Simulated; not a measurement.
# Pb2Al2Sr3, PBE: a self-consistent calculation at fixed positions

Program: an electronic-structure code (development build), plane waves with its own PAW datasets. The cell is a known structure type with other elements put in, then strained and with its atoms displaced. It was generated, and needn't be a real material.

## Input

Lengths are in Å, energies in eV and positions fractional. Keys for the starting density, mixing and convergence are left out.

```yaml
crystal:
  lattice:
    - [0.017242, 0.000949, 4.958776]
    - [4.467969, 0.056511, 0.015571]
    - [2.35063, 10.049099, -2.469702]
  atoms:
    - { symbol: Pb, position: [0.433209, 0.630489, 0.726488] }
    - { symbol: Pb, position: [0.668566, 0.34319, 0.29268] }
    - { symbol: Al, position: [0.40819, 0.055759, 0.881613] }
    - { symbol: Al, position: [0.625045, 0.963313, 0.128614] }
    - { symbol: Sr, position: [0.967512, 0.450175, 0.005494] }
    - { symbol: Sr, position: [0.168566, 0.797641, 0.395941] }
    - { symbol: Sr, position: [0.752681, 0.182071, 0.615144] }
kpoints:
  mp_grid: { grid: [4, 4, 2], shift: [0.5, 0.5, 0.0] }
magnetization:
  spin_polarized: false
scf:
  occupations: { method: fermi_dirac }
  lower_state_search: "off"
hamiltonian:
  pseudopotentials: { kind: paw }
  xc: pbe
basis:
  ecutwfc: 420
```

## Result

- Free energy: -35522.4481 eV per cell, -5074.6354 eV per atom (its zero depends on the PAW datasets)
- Energy extrapolated to zero smearing: -35522.4046 eV per cell
- Valence electrons: 64
- k-points at the start of the run: 16
- Spin: not polarised

Electrons near each atom are the smooth valence density's integral over a sphere (radii in Å: Pb 1.40, Al 1.40, Sr 1.40). The spheres may overlap, only waves up to 11 Å⁻¹ are summed, and the values aren't ionic charges.

| Atom | Electrons |
|---|---|
| Pb 1 | 12.25 |
| Pb 2 | 12.22 |
| Al 3 | 2.01 |
| Al 4 | 2.06 |
| Sr 5 | 8.03 |
| Sr 6 | 8.04 |
| Sr 7 | 8.07 |

Long-wave Fourier components of the smooth valence density, as its integral over the cell times exp(-iG·r), in electrons:

| h k l | d, Å | Re | Im |
|---|---|---|---|
| 0 0 1 | 10.019 | -6.59 | 0.38 |
| 0 0 2 | 5.010 | -10.1 | 1.73 |
| 1 0 0 | 4.814 | -7.21 | 7.62 |
| 1 0 -1 | 4.813 | -1.45 | 6.32 |
| 0 1 1 | 4.383 | -12.7 | -2.20 |
| 0 1 0 | 4.337 | -11.4 | -2.93 |
| 1 0 1 | 3.982 | 10.6 | -6.82 |
| 1 0 -2 | 3.981 | 11.8 | -5.32 |
| 0 1 2 | 3.757 | 1.68 | -2.06 |
| 0 1 -1 | 3.671 | 2.06 | -0.60 |
| 0 0 3 | 3.340 | 18.9 | -2.75 |
| 1 1 0 | 3.330 | 20.0 | -3.00 |
| 1 -1 -1 | 3.307 | 18.9 | -2.89 |
| 1 1 1 | 3.178 | -13.4 | -4.16 |

This state isn't known to be the ground state.
